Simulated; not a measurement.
# Lu6ReSb2, r2SCAN0: a self-consistent calculation at fixed positions

Program: an electronic-structure code (development build), plane waves with its own PAW datasets. The cell is a known structure type with other elements put in, at an estimated volume. It was generated, and needn't be a real material.

## Input

Lengths are in Å, energies in eV and positions fractional. Keys for the starting density, mixing and convergence are left out.

```yaml
crystal:
  lattice:
    - [3.943872, 6.830986, 0.0]
    - [-3.943872, 6.830986, 0.0]
    - [0.0, 0.0, 4.237613]
  atoms:
    - { symbol: Lu, position: [0.2407, 0.7593, 0.0] }
    - { symbol: Lu, position: [0.7593, 0.0, 0.0] }
    - { symbol: Lu, position: [0.0, 0.2407, 0.0] }
    - { symbol: Re, position: [0.0, 0.0, 0.5] }
    - { symbol: Lu, position: [0.6041, 0.3959, 0.5] }
    - { symbol: Lu, position: [0.3959, 0.0, 0.5] }
    - { symbol: Lu, position: [0.0, 0.6041, 0.5] }
    - { symbol: Sb, position: [0.3333, 0.3334, 0.0] }
    - { symbol: Sb, position: [0.6667, 0.6666, 0.0] }
kpoints:
  mp_grid: { grid: [2, 2, 3], shift: [0, 0, 0] }
magnetization:
  spin_polarized: false
scf:
  occupations: { method: fermi_dirac }
hamiltonian:
  pseudopotentials: { kind: paw }
  xc: r2scan0
basis:
  ecutwfc: 500
```

## Result

The hybrid ran on the mesh above. Its free energy and density were then corrected to a 3×3×4 mesh, by adding the change that an r2SCAN run showed between the two meshes.

- Free energy: -112315.2775 eV per cell, -12479.4753 eV per atom (its zero depends on the PAW datasets)
- Valence electrons: 195
- k-points at the start of the run: 6
- Spin: not polarised

Electrons near each atom are the smooth valence density's integral over a sphere (radii in Å: Lu 1.40, Re 1.40, Sb 1.40). The spheres may overlap, only waves up to 11 Å⁻¹ are summed, and the values aren't ionic charges.

| Atom | Electrons |
|---|---|
| Lu 1 | 22.95 |
| Lu 2 | 22.95 |
| Lu 3 | 22.95 |
| Re 4 | 13.67 |
| Lu 5 | 22.74 |
| Lu 6 | 22.74 |
| Lu 7 | 22.74 |
| Sb 8 | 13.35 |
| Sb 9 | 13.35 |

Long-wave Fourier components of the smooth valence density, as its integral over the cell times exp(-iG·r), in electrons:

| h k l | d, Å | Re | Im |
|---|---|---|---|
| 0 1 0 | 6.831 | 12.3 | 0.00 |
| 1 0 0 | 6.831 | 12.3 | 0.00 |
| 1 1 0 | 6.831 | 12.3 | 0.00 |
| 0 0 1 | 4.238 | 11.5 | 0.00 |
| 1 2 0 | 3.944 | -11.0 | -5.79 |
| 1 -1 0 | 3.944 | -11.0 | -5.79 |
| 2 1 0 | 3.944 | -11.0 | 5.79 |
| 0 1 1 | 3.601 | 12.0 | 0.00 |
| 0 1 -1 | 3.601 | 12.0 | 0.00 |
| 1 0 1 | 3.601 | 12.1 | 0.00 |
| 1 0 -1 | 3.601 | 12.1 | 0.00 |
| 1 1 1 | 3.601 | 12.1 | 0.00 |
| 1 1 -1 | 3.601 | 12.1 | 0.00 |
| 0 2 0 | 3.416 | 9.08 | 0.00 |

This state isn't known to be the ground state.
